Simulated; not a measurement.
# Si2Se2Zr2, r2SCAN: a self-consistent calculation at fixed positions

Program: an electronic-structure code (development build), plane waves with its own PAW datasets. The cell is strained, with displaced atoms. It was generated, and needn't be a real material.

## Input

Lengths are in Å, energies in eV and positions fractional. Keys for the starting density, mixing and convergence are left out.

```yaml
crystal:
  lattice:
    - [3.647312, -0.017013, -0.047878]
    - [-0.017013, 3.707489, 0.018022]
    - [-0.110448, 0.041575, 8.564833]
  atoms:
    - { symbol: Si, position: [0.010226, 0.971835, 0.972186] }
    - { symbol: Si, position: [0.524566, 0.521148, 0.984264] }
    - { symbol: Se, position: [0.505701, 0.926583, 0.586473] }
    - { symbol: Se, position: [0.990193, 0.605957, 0.368083] }
    - { symbol: Zr, position: [0.508248, 0.027018, 0.243828] }
    - { symbol: Zr, position: [0.074211, 0.469923, 0.723939] }
kpoints:
  mp_grid: { grid: [5, 5, 2], shift: [0.5, 0.5, 0.0] }
magnetization:
  spin_polarized: false
scf:
  occupations: { method: gaussian, width: 0.2169 }
  lower_state_search: "off"
hamiltonian:
  pseudopotentials: { kind: paw }
  xc: r2scan
basis:
  ecutwfc: 500
```

## Result

- Free energy: -20630.1943 eV per cell, -3438.3657 eV per atom (its zero depends on the PAW datasets)
- Energy extrapolated to zero smearing: -20630.1797 eV per cell
- Valence electrons: 64
- k-points at the start of the run: 26
- Spin: not polarised

Electrons near each atom are the smooth valence density's integral over a sphere (radii in Å: Si 1.40, Se 1.40, Zr 1.40). The spheres may overlap, only waves up to 11 Å⁻¹ are summed, and the values aren't ionic charges.

| Atom | Electrons |
|---|---|
| Si 1 | 3.44 |
| Si 2 | 3.45 |
| Se 3 | 15.23 |
| Se 4 | 15.26 |
| Zr 5 | 9.99 |
| Zr 6 | 9.97 |

Long-wave Fourier components of the smooth valence density, as the integral over the cell of the density times exp(-iG·r), in electrons:

| h k l | d, Å | Re | Im |
|---|---|---|---|
| 0 0 1 | 8.562 | -17.7 | -2.52 |
| 0 0 2 | 4.281 | -6.78 | -0.65 |
| 0 1 0 | 3.707 | 1.35 | 11.1 |
| 1 0 0 | 3.646 | -0.76 | -1.54 |
| 0 1 1 | 3.414 | 1.26 | -9.56 |
| 0 1 -1 | 3.390 | -4.19 | -8.08 |
| 1 0 -1 | 3.387 | -2.77 | 1.80 |
| 1 0 1 | 3.324 | 4.49 | -2.37 |
| 0 0 3 | 2.854 | 12.4 | 5.40 |
| 0 1 2 | 2.816 | 1.94 | -11.4 |
| 1 0 -2 | 2.812 | -3.91 | -16.5 |
| 0 1 -2 | 2.789 | 7.52 | 18.7 |
| 1 0 2 | 2.741 | -5.97 | 20.6 |
| 1 -1 0 | 2.611 | -23.6 | 0.41 |

This state isn't known to be the ground state.
